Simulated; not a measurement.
# KAuSn3, r2SCAN: a self-consistent calculation at fixed positions

Program: an electronic-structure code (development build), plane waves with its own PAW datasets. The cell is a known structure type with other elements put in, at an estimated volume, with no exact symmetry. It was generated, and needn't be a real material.

## Input

Lengths are in Å, energies in eV and positions fractional. Keys for the starting density, mixing and convergence are left out.

```yaml
crystal:
  lattice:
    - [-0.04388079, 4.89216035, 0.04162694]
    - [4.71791289, -0.04388079, -0.00025275]
    - [2.33729716, 2.37786534, -5.38393601]
  atoms:
    - { symbol: K, position: [0.014826, 0.026305, 0.011199] }
    - { symbol: Au, position: [0.413144, 0.356869, 0.250192] }
    - { symbol: Sn, position: [0.601557, 0.610646, 0.810213] }
    - { symbol: Sn, position: [0.259147, 0.716883, 0.517358] }
    - { symbol: Sn, position: [0.769918, 0.184016, 0.531155] }
kpoints:
  mp_grid: { grid: [4, 4, 4], shift: [0.5, 0.5, 0.0] }
magnetization:
  spin_polarized: false
scf:
  occupations: { method: fermi_dirac }
  lower_state_search: "off"
hamiltonian:
  pseudopotentials: { kind: paw }
  xc: r2scan
basis:
  ecutwfc: 500
```

## Result

- Free energy: -32821.8778 eV per cell, -6564.3756 eV per atom (its zero depends on the PAW datasets)
- Energy extrapolated to zero smearing: -32821.8425 eV per cell
- Valence electrons: 70
- k-points at the start of the run: 32
- Spin: not polarised

Electrons near each atom are the smooth valence density's integral over a sphere (radii in Å: K 1.40, Au 1.40, Sn 1.40). The spheres may overlap, only waves up to 11 Å⁻¹ are summed, and the values aren't ionic charges.

| Atom | Electrons |
|---|---|
| K 1 | 7.89 |
| Au 2 | 18.08 |
| Sn 3 | 12.61 |
| Sn 4 | 12.31 |
| Sn 5 | 12.36 |

Long-wave Fourier components of the smooth valence density, as its integral over the cell times exp(-iG·r), in electrons:

| h k l | d, Å | Re | Im |
|---|---|---|---|
| 0 0 1 | 5.404 | -11.3 | -2.57 |
| 1 0 0 | 4.485 | -14.3 | -2.20 |
| 1 0 1 | 4.428 | -11.9 | 6.66 |
| 0 1 0 | 4.324 | -8.93 | -5.41 |
| 0 1 1 | 4.323 | -15.8 | 2.58 |
| 1 -1 0 | 3.427 | 10.3 | 3.47 |
| 1 1 1 | 3.365 | 8.93 | -5.88 |
| 1 0 -1 | 2.925 | 13.1 | -2.17 |
| 1 -1 -1 | 2.910 | 27.4 | 0.23 |
| 1 -1 1 | 2.879 | 16.5 | -11.2 |
| 1 0 2 | 2.877 | 17.5 | -3.73 |
| 1 1 0 | 2.872 | 23.1 | 5.71 |
| 0 1 -1 | 2.863 | 14.0 | -1.03 |
| 0 1 2 | 2.863 | 12.8 | -0.49 |

This state isn't known to be the ground state.
